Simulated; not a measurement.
# N4Be4Ca2, r2SCAN: a self-consistent calculation at fixed positions

Program: an electronic-structure code (development build), plane waves with its own PAW datasets. The cell matches entry 1535033 of the Crystallography Open Database, at 0.973 times its volume per atom.

## Input

Lengths are in Å, energies in eV and positions fractional. Keys for the starting density, mixing and convergence are left out.

```yaml
crystal:
  lattice:
    - [-2.755804, 2.755804, 3.408992]
    - [2.755804, -2.755804, 3.408992]
    - [2.755804, 2.755804, -3.408992]
  atoms:
    - { symbol: "N", position: [0.3312, 0.8312, 0.1624], spin: 0.1 }
    - { symbol: "N", position: [0.8312, 0.6688, 0.5], spin: 0.1 }
    - { symbol: "N", position: [0.6688, 0.1688, 0.8376], spin: 0.1 }
    - { symbol: "N", position: [0.1688, 0.3312, 0.5], spin: 0.1 }
    - { symbol: Be, position: [0.8794, 0.3794, 0.2588], spin: 0.1 }
    - { symbol: Be, position: [0.3794, 0.1206, 0.5], spin: 0.1 }
    - { symbol: Be, position: [0.1206, 0.6206, 0.7412], spin: 0.1 }
    - { symbol: Be, position: [0.6206, 0.8794, 0.5], spin: 0.1 }
    - { symbol: Ca, position: [0.25, 0.25, 0.0], spin: 0.1 }
    - { symbol: Ca, position: [0.75, 0.75, 0.0], spin: 0.1 }
kpoints:
  mp_grid: { grid: [4, 4, 5], shift: [0.0, 0.0, 0.5] }
magnetization:
  spin_polarized: true
scf:
  occupations: { method: fermi_dirac, width: 0.0409 }
hamiltonian:
  pseudopotentials: { kind: paw }
  xc: r2scan
basis:
  ecutwfc: 500
total_charge: -1.0
```

## Result

- Free energy: -5557.7823 eV per cell, -555.7782 eV per atom (its zero depends on the PAW datasets)
- Energy extrapolated to zero smearing: -5557.7782 eV per cell
- Valence electrons: 49
- k-points at the start of the run: 27
- Spin: collinear, with every site's spin moment under 0.01 μB

Electrons near each atom are the smooth valence density's integral over a sphere (radii in Å: N 1.02, Be 1.31, Ca 1.40). The spheres may overlap, only waves up to 11 Å⁻¹ are summed, and the values aren't ionic charges.

| Atom | Electrons |
|---|---|
| N 1 | 5.17 |
| N 2 | 5.17 |
| N 3 | 5.17 |
| N 4 | 5.17 |
| Be 5 | 4.17 |
| Be 6 | 4.17 |
| Be 7 | 4.17 |
| Be 8 | 4.17 |
| Ca 9 | 8.67 |
| Ca 10 | 8.67 |

Long-wave Fourier components of the smooth valence density, as its integral over the cell times exp(-iG·r), in electrons:

| h k l | d, Å | Re | Im |
|---|---|---|---|
| 0 0 1 | 3.897 | 7.65 | 0.00 |
| 1 -1 0 | 3.897 | 7.65 | 0.00 |
| 1 1 -1 | 3.409 | 6.18 | 0.00 |
| 1 -1 1 | 2.756 | 3.60 | 0.00 |
| 1 -1 -1 | 2.756 | 3.60 | 0.00 |
| 0 2 -1 | 2.566 | -13.5 | 0.00 |
| 1 1 0 | 2.566 | -13.5 | 0.00 |
| 1 1 -2 | 2.566 | -13.5 | 0.00 |
| 2 0 -1 | 2.566 | -13.5 | 0.00 |
| 0 1 1 | 2.318 | 7.41 | 0.00 |
| 0 1 -2 | 2.318 | -7.40 | 0.00 |
| 1 0 1 | 2.318 | -7.41 | 0.00 |
| 1 0 -2 | 2.318 | 7.40 | 0.00 |
| 1 -2 0 | 2.318 | -7.41 | 0.00 |

This state isn't known to be the ground state.
